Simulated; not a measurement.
# Si2S2Ni2, a composed functional: a self-consistent calculation at fixed positions

Program: an electronic-structure code (development build), plane waves with its own PAW datasets. The cell is a known structure type with other elements put in, at an estimated volume. It was generated, and needn't be a real material.

## Input

Lengths are in Å, energies in eV and positions fractional. Keys for the starting density, mixing and convergence are left out.

```yaml
crystal:
  lattice:
    - [3.35455773, 0.0, 0.0]
    - [0.0, 3.35455773, 0.0]
    - [0.0, 0.0, 7.62571387]
  atoms:
    - { symbol: Si, position: [0.0, 0.0, 0.0] }
    - { symbol: Si, position: [0.5, 0.5, 0.0] }
    - { symbol: S, position: [0.0, 0.5, 0.622] }
    - { symbol: S, position: [0.5, 0.0, 0.378] }
    - { symbol: Ni, position: [0.0, 0.5, 0.271], spin: 2.0 }
    - { symbol: Ni, position: [0.5, 0.0, 0.729], spin: -2.0 }
kpoints:
  mp_grid: { grid: [5, 5, 3], shift: [0, 0, 0] }
magnetization:
  spin_polarized: true
scf:
  occupations: { method: gaussian, width: 0.0301 }
hamiltonian:
  pseudopotentials: { kind: paw }
  xc:
    exchange: pbe
    correlation: pbe
    exx: { coeff: 0.484, omega: 0.179 }
basis:
  ecutwfc: 420
```

## Result

- Free energy: -14751.8013 eV per cell, -2458.6335 eV per atom (its zero depends on the PAW datasets)
- Energy extrapolated to zero smearing: -14751.8013 eV per cell
- Valence electrons: 56
- k-points at the start of the run: 12
- Spin: collinear
- Total spin moment of the cell: about -0.3 μB

Electrons near each atom are the smooth valence density's integral over a sphere (radii in Å: Si 1.40, S 1.32, Ni 1.38). The spheres may overlap, only waves up to 11 Å⁻¹ are summed, and the values aren't ionic charges. The spin moments are the program's own, from other spheres that don't overlap.

| Atom | Electrons | Spin moment, μB |
|---|---|---|
| Si 1 | 3.73 | -0.03 |
| Si 2 | 3.73 | -0.03 |
| S 3 | 5.41 | -0.21 |
| S 4 | 5.41 | 0.05 |
| Ni 5 | 17.27 | 1.69 |
| Ni 6 | 17.27 | -1.70 |

Long-wave Fourier components of the smooth valence density, as its integral over the cell times exp(-iG·r), in electrons:

| h k l | d, Å | Re | Im |
|---|---|---|---|
| 0 0 1 | 7.626 | -5.61 | 0.00 |
| 0 0 2 | 3.813 | -24.7 | 0.00 |
| 0 1 1 | 3.071 | -0.01 | 23.1 |
| 0 1 -1 | 3.071 | -0.01 | -23.1 |
| 1 0 1 | 3.071 | 0.01 | -23.1 |
| 1 0 -1 | 3.071 | 0.01 | 23.1 |
| 0 0 3 | 2.542 | 13.4 | 0.00 |
| 0 1 2 | 2.519 | 0.00 | -2.68 |
| 0 1 -2 | 2.519 | 0.00 | 2.68 |
| 1 0 2 | 2.519 | 0.00 | 2.68 |
| 1 0 -2 | 2.519 | 0.00 | -2.68 |
| 1 1 0 | 2.372 | -26.0 | 0.00 |
| 1 -1 0 | 2.372 | -26.0 | 0.00 |
| 1 1 1 | 2.265 | 5.29 | 0.00 |

This state isn't known to be the ground state.
